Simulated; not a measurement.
# Ru2F4, PBE: a self-consistent calculation at fixed positions

Program: an electronic-structure code (development build), plane waves with its own PAW datasets. The cell is a known structure type with other elements put in, then strained and with its atoms displaced. It was generated, and needn't be a real material.

## Input

Lengths are in Å, energies in eV and positions fractional. Keys for the starting density, mixing and convergence are left out.

```yaml
crystal:
  lattice:
    - [4.58922, 0.03258, -0.026693]
    - [0.03258, 4.574105, 0.082075]
    - [-0.017622, 0.054184, 3.016856]
  atoms:
    - { symbol: Ru, position: [0.969047, 0.994038, 0.008581] }
    - { symbol: Ru, position: [0.502218, 0.503383, 0.502766] }
    - { symbol: F, position: [0.307131, 0.350845, 0.957004] }
    - { symbol: F, position: [0.198425, 0.785396, 0.509019] }
    - { symbol: F, position: [0.718729, 0.723873, 0.945888] }
    - { symbol: F, position: [0.823399, 0.220482, 0.454152] }
kpoints:
  mp_grid: { grid: [4, 4, 6], shift: [0.0, 0.0, 0.5] }
magnetization:
  spin_polarized: false
scf:
  occupations: { method: fermi_dirac }
  lower_state_search: "off"
hamiltonian:
  pseudopotentials: { kind: paw }
  xc: pbe
basis:
  ecutwfc: 420
```

## Result

- Free energy: -14981.1732 eV per cell, -2496.8622 eV per atom (its zero depends on the PAW datasets)
- Energy extrapolated to zero smearing: -14981.1578 eV per cell
- Valence electrons: 60
- k-points at the start of the run: 48
- Spin: not polarised

Electrons near each atom are the smooth valence density's integral over a sphere (radii in Å: Ru 1.40, F 0.96). The spheres may overlap, only waves up to 11 Å⁻¹ are summed, and the values aren't ionic charges.

| Atom | Electrons |
|---|---|
| Ru 1 | 16.26 |
| Ru 2 | 16.23 |
| F 3 | 6.90 |
| F 4 | 6.84 |
| F 5 | 6.98 |
| F 6 | 6.89 |

Long-wave Fourier components of the smooth valence density, as its integral over the cell times exp(-iG·r), in electrons:

| h k l | d, Å | Re | Im |
|---|---|---|---|
| 1 0 0 | 4.589 | 1.09 | 2.53 |
| 0 1 0 | 4.572 | -2.17 | 1.82 |
| 1 1 0 | 3.262 | 23.0 | 3.77 |
| 1 -1 0 | 3.215 | 22.0 | 3.80 |
| 0 0 1 | 3.015 | -0.28 | 1.68 |
| 0 1 1 | 2.560 | 8.99 | -1.11 |
| 1 0 -1 | 2.534 | 8.84 | 3.87 |
| 1 0 1 | 2.506 | 11.1 | 0.16 |
| 0 1 -1 | 2.476 | 12.7 | 2.47 |
| 2 0 0 | 2.294 | 0.05 | 4.67 |
| 0 2 0 | 2.286 | 0.57 | 3.41 |
| 1 -1 -1 | 2.237 | 14.6 | -1.09 |
| 1 1 1 | 2.233 | -15.5 | 1.44 |
| 1 1 -1 | 2.196 | -13.9 | 7.80 |

This state isn't known to be the ground state.
